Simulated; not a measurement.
# Re2Cu2Pd2, r2SCAN: a self-consistent calculation at fixed positions

Program: an electronic-structure code (development build), plane waves with its own PAW datasets. The cell is a known structure type with other elements put in, then strained and with its atoms displaced. It was generated, and needn't be a real material.

## Input

Lengths are in Å, energies in eV and positions fractional. Keys for the starting density, mixing and convergence are left out.

```yaml
crystal:
  lattice:
    - [3.870306, -0.043791, 0.024554]
    - [-1.973077, 3.395154, -0.029379]
    - [0.04562, -0.036691, 6.73055]
  atoms:
    - { symbol: Re, position: [0.998505, 0.985777, 0.993676] }
    - { symbol: Re, position: [0.001174, 0.015413, 0.498117] }
    - { symbol: Cu, position: [0.326358, 0.688224, 0.275492] }
    - { symbol: Cu, position: [0.652439, 0.313138, 0.749309] }
    - { symbol: Pd, position: [0.327717, 0.654941, 0.750988] }
    - { symbol: Pd, position: [0.690834, 0.377937, 0.235378] }
kpoints:
  mp_grid: { grid: [5, 5, 3], shift: [0.0, 0.0, 0.0] }
magnetization:
  spin_polarized: false
scf:
  occupations: { method: tetrahedron }
  lower_state_search: "off"
hamiltonian:
  pseudopotentials: { kind: paw }
  xc: r2scan
basis:
  ecutwfc: 500
```

## Result

- Free energy: -48988.3508 eV per cell, -8164.7251 eV per atom (its zero depends on the PAW datasets)
- Valence electrons: 104
- k-points at the start of the run: 38
- Spin: not polarised

Electrons near each atom are the smooth valence density's integral over a sphere (radii in Å: Re 1.40, Cu 1.40, Pd 1.40). The spheres may overlap, only waves up to 11 Å⁻¹ are summed, and the values aren't ionic charges.

| Atom | Electrons |
|---|---|
| Re 1 | 13.31 |
| Re 2 | 13.33 |
| Cu 3 | 19.38 |
| Cu 4 | 19.37 |
| Pd 5 | 17.81 |
| Pd 6 | 17.78 |

Long-wave Fourier components of the smooth valence density, as its integral over the cell times exp(-iG·r), in electrons:

| h k l | d, Å | Re | Im |
|---|---|---|---|
| 0 0 1 | 6.730 | -1.34 | 0.66 |
| 1 -1 0 | 3.389 | -10.5 | -1.69 |
| 0 1 0 | 3.373 | -9.68 | 1.68 |
| 0 0 2 | 3.365 | -36.6 | 3.50 |
| 1 0 0 | 3.324 | -8.12 | -0.43 |
| 1 -1 1 | 3.047 | 3.35 | -3.27 |
| 0 1 -1 | 3.028 | -8.96 | -3.12 |
| 1 -1 -1 | 3.007 | -1.25 | -4.85 |
| 0 1 1 | 3.003 | 9.14 | 0.61 |
| 1 0 1 | 2.988 | -2.94 | 0.31 |
| 1 0 -1 | 2.973 | 4.32 | 5.82 |
| 1 -1 2 | 2.408 | 30.1 | 0.53 |
| 0 1 -2 | 2.394 | 38.8 | -1.14 |
| 1 0 2 | 2.372 | 37.9 | -0.61 |

This state isn't known to be the ground state.
